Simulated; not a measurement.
# Pd6Sc3, a composed functional: a self-consistent calculation at fixed positions

Program: an electronic-structure code (development build), plane waves with its own PAW datasets. The cell is a known structure type with other elements put in, then strained and with its atoms displaced. It was generated, and needn't be a real material.

## Input

Lengths are in Å, energies in eV and positions fractional. Keys for the starting density, mixing and convergence are left out.

```yaml
crystal:
  lattice:
    - [3.400398, 5.920099, 0.043042]
    - [-3.362784, 5.898383, 0.012698]
    - [0.01469, 0.01558, 3.321827]
  atoms:
    - { symbol: Pd, position: [0.012558, 0.990829, 0.51184] }
    - { symbol: Pd, position: [0.241028, 0.775109, 0.011367] }
    - { symbol: Pd, position: [0.755671, 0.991359, 0.993468] }
    - { symbol: Pd, position: [0.995915, 0.242724, 0.990699] }
    - { symbol: Pd, position: [0.336766, 0.329256, 0.01565] }
    - { symbol: Pd, position: [0.662651, 0.666514, 0.994196] }
    - { symbol: Sc, position: [0.582051, 0.41719, 0.5237] }
    - { symbol: Sc, position: [0.406922, 0.00206, 0.499926] }
    - { symbol: Sc, position: [0.99677, 0.587831, 0.509235] }
kpoints:
  mp_grid: { grid: [3, 3, 5], shift: [0.0, 0.0, 0.0] }
magnetization:
  spin_polarized: false
scf:
  occupations: { method: fermi_dirac, width: 0.0243 }
  lower_state_search: "off"
hamiltonian:
  pseudopotentials: { kind: paw }
  xc: { exchange: r2scan, correlation: pbe }
basis:
  ecutwfc: 500
```

## Result

- Free energy: -48335.5582 eV per cell, -5370.6176 eV per atom (its zero depends on the PAW datasets)
- Energy extrapolated to zero smearing: -48335.5540 eV per cell
- Valence electrons: 141
- k-points at the start of the run: 23
- Spin: not polarised

Electrons near each atom are the smooth valence density's integral over a sphere (radii in Å: Pd 1.40, Sc 1.40). The spheres may overlap, only waves up to 11 Å⁻¹ are summed, and the values aren't ionic charges.

| Atom | Electrons |
|---|---|
| Pd 1 | 18.49 |
| Pd 2 | 18.02 |
| Pd 3 | 17.76 |
| Pd 4 | 17.84 |
| Pd 5 | 17.71 |
| Pd 6 | 17.78 |
| Sc 7 | 9.75 |
| Sc 8 | 9.81 |
| Sc 9 | 9.74 |

Long-wave Fourier components of the smooth valence density, as its integral over the cell times exp(-iG·r), in electrons:

| h k l | d, Å | Re | Im |
|---|---|---|---|
| 1 1 0 | 5.909 | 10.5 | -2.44 |
| 1 0 0 | 5.886 | 10.2 | -1.21 |
| 0 1 0 | 5.854 | 12.8 | 1.52 |
| 2 1 0 | 3.413 | 16.8 | -13.0 |
| 1 2 0 | 3.395 | 19.2 | 11.5 |
| 1 -1 0 | 3.381 | 18.9 | 7.12 |
| 0 0 1 | 3.322 | 29.9 | 1.93 |
| 2 2 0 | 2.954 | -0.27 | -4.99 |
| 2 0 0 | 2.943 | 1.20 | -1.07 |
| 0 2 0 | 2.927 | 0.62 | 4.43 |
| 1 0 1 | 2.908 | -9.54 | 2.94 |
| 1 1 1 | 2.907 | -5.00 | 0.15 |
| 0 1 -1 | 2.893 | -4.82 | -0.85 |
| 0 1 1 | 2.885 | -4.21 | 0.04 |

This state isn't known to be the ground state.
